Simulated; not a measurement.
# Au4Pb2P4, PBE: a self-consistent calculation at fixed positions

Program: an electronic-structure code (development build), plane waves with its own PAW datasets. The cell is strained, with displaced atoms. It was generated, and needn't be a real material.

## Input

Lengths are in Å, energies in eV and positions fractional. Keys for the starting density, mixing and convergence are left out.

```yaml
crystal:
  lattice:
    - [3.18721, -0.033182, -0.056865]
    - [1.6519, -5.805244, -0.008857]
    - [0.197114, 0.038625, -11.096649]
  atoms:
    - { symbol: Au, position: [0.258195, 0.528462, 0.761279] }
    - { symbol: Au, position: [0.802731, 0.399173, 0.242545] }
    - { symbol: Au, position: [0.995431, 0.989023, 0.984631] }
    - { symbol: Au, position: [0.0659, 0.99449, 0.510653] }
    - { symbol: Pb, position: [0.460717, 0.028308, 0.737726] }
    - { symbol: Pb, position: [0.574006, 0.94598, 0.243162] }
    - { symbol: P, position: [0.237085, 0.610735, 0.942513] }
    - { symbol: P, position: [0.72793, 0.38763, 0.44663] }
    - { symbol: P, position: [0.777013, 0.418111, 0.066048] }
    - { symbol: P, position: [0.217395, 0.573006, 0.538826] }
kpoints:
  mp_grid: { grid: [6, 3, 2], shift: [0.5, 0.5, 0.0] }
magnetization:
  spin_polarized: false
scf:
  occupations: { method: fermi_dirac }
  lower_state_search: "off"
hamiltonian:
  pseudopotentials: { kind: paw }
  xc: pbe
basis:
  ecutwfc: 420
```

## Result

- Free energy: -79430.6944 eV per cell, -7943.0694 eV per atom (its zero depends on the PAW datasets)
- Energy extrapolated to zero smearing: -79430.6346 eV per cell
- Valence electrons: 124
- k-points at the start of the run: 18
- Spin: not polarised

Electrons near each atom are the smooth valence density's integral over a sphere (radii in Å: Au 1.40, Pb 1.40, P 1.39). The spheres may overlap, only waves up to 11 Å⁻¹ are summed, and the values aren't ionic charges.

| Atom | Electrons |
|---|---|
| Au 1 | 18.14 |
| Au 2 | 18.40 |
| Au 3 | 17.93 |
| Au 4 | 17.90 |
| Pb 5 | 12.00 |
| Pb 6 | 11.95 |
| P 7 | 5.40 |
| P 8 | 5.21 |
| P 9 | 5.51 |
| P 10 | 5.01 |

Long-wave Fourier components of the smooth valence density, as its integral over the cell times exp(-iG·r), in electrons:

| h k l | d, Å | Re | Im |
|---|---|---|---|
| 0 0 1 | 11.091 | 1.38 | 2.31 |
| 0 1 0 | 5.788 | 13.1 | -3.56 |
| 0 0 2 | 5.546 | -11.2 | -0.69 |
| 0 1 -1 | 5.147 | 7.42 | 1.13 |
| 0 1 1 | 5.115 | -11.3 | 2.36 |
| 0 1 -2 | 4.019 | 30.1 | 8.03 |
| 0 1 2 | 3.989 | 26.5 | 3.87 |
| 0 0 3 | 3.697 | -5.45 | 6.36 |
| 0 1 -3 | 3.126 | 3.81 | -7.41 |
| 0 1 3 | 3.105 | 6.78 | 8.64 |
| 1 1 0 | 3.087 | 17.7 | -2.28 |
| 1 0 0 | 3.055 | 12.5 | -3.52 |
| 1 1 1 | 3.000 | -21.7 | 5.88 |
| 1 0 1 | 2.973 | 31.8 | 1.94 |

This state isn't known to be the ground state.
